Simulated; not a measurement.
# HfGa3Ge4Se4, a composed functional: a self-consistent calculation at fixed positions

Program: an electronic-structure code (development build), plane waves with its own PAW datasets. The cell is a stack of two films. It was generated, and needn't be a real material.

## Input

Lengths are in Å, energies in eV and positions fractional. Keys for the starting density, mixing and convergence are left out.

```yaml
crystal:
  lattice:
    - [4.195095, 0.094281, 0.011479]
    - [0.08789, 3.836124, 0.03058]
    - [0.045615, 0.130357, 16.469225]
  atoms:
    - { symbol: Hf, position: [0.587112, 0.528809, 0.063471] }
    - { symbol: Ga, position: [0.122549, 0.037274, 0.060031] }
    - { symbol: Ga, position: [0.573904, 0.058339, 0.192575] }
    - { symbol: Ga, position: [0.088938, 0.516628, 0.202333] }
    - { symbol: Ge, position: [0.584806, 0.051318, 0.879646] }
    - { symbol: Ge, position: [0.969288, 0.033055, 0.549651] }
    - { symbol: Ge, position: [0.13626, 0.504527, 0.709167] }
    - { symbol: Ge, position: [0.40709, 0.5101, 0.358005] }
    - { symbol: Se, position: [0.946818, 0.074603, 0.381187] }
    - { symbol: Se, position: [0.527912, 0.039532, 0.735756] }
    - { symbol: Se, position: [0.499286, 0.546486, 0.531459] }
    - { symbol: Se, position: [0.974866, 0.48828, 0.872591] }
kpoints:
  mp_grid: { grid: [4, 5, 2], shift: [0.0, 0.5, 0.0] }
magnetization:
  spin_polarized: false
scf:
  occupations: { method: fermi_dirac, width: 0.0313 }
  lower_state_search: "off"
hamiltonian:
  pseudopotentials: { kind: paw }
  xc: { exchange: { rpw86: 0.1, slater: 0.9 }, correlation: pbe }
basis:
  ecutwfc: 420
```

## Result

- Free energy: -64715.2967 eV per cell, -5392.9414 eV per atom (its zero depends on the PAW datasets)
- Energy extrapolated to zero smearing: -64715.2898 eV per cell
- Valence electrons: 185
- k-points at the start of the run: 22
- Spin: not polarised

Electrons near each atom are the smooth valence density's integral over a sphere (radii in Å: Hf 1.40, Ga 1.40, Ge 1.40, Se 1.40). The spheres may overlap, only waves up to 11 Å⁻¹ are summed, and the values aren't ionic charges.

| Atom | Electrons |
|---|---|
| Hf 1 | 23.83 |
| Ga 2 | 12.06 |
| Ga 3 | 11.91 |
| Ga 4 | 11.86 |
| Ge 5 | 12.88 |
| Ge 6 | 12.48 |
| Ge 7 | 12.63 |
| Ge 8 | 12.55 |
| Se 9 | 14.84 |
| Se 10 | 15.05 |
| Se 11 | 14.83 |
| Se 12 | 14.95 |

Long-wave Fourier components of the smooth valence density, as its integral over the cell times exp(-iG·r), in electrons:

| h k l | d, Å | Re | Im |
|---|---|---|---|
| 0 0 1 | 16.468 | 11.1 | -3.19 |
| 0 0 2 | 8.234 | 3.68 | -7.40 |
| 0 0 3 | 5.489 | -11.2 | -21.2 |
| 1 0 0 | 4.192 | -11.9 | 4.13 |
| 0 0 4 | 4.117 | -11.2 | -18.6 |
| 1 0 1 | 4.067 | -11.0 | 10.4 |
| 1 0 -1 | 4.057 | -8.06 | 8.00 |
| 0 1 0 | 3.833 | -12.1 | -12.0 |
| 0 1 1 | 3.746 | -6.85 | 5.61 |
| 1 0 2 | 3.743 | -7.36 | 22.6 |
| 1 0 -2 | 3.728 | 3.68 | 0.13 |
| 0 1 -1 | 3.720 | -7.95 | -6.71 |
| 0 1 2 | 3.496 | 2.31 | 12.0 |
| 0 1 -2 | 3.454 | -12.9 | -0.45 |

This state isn't known to be the ground state.
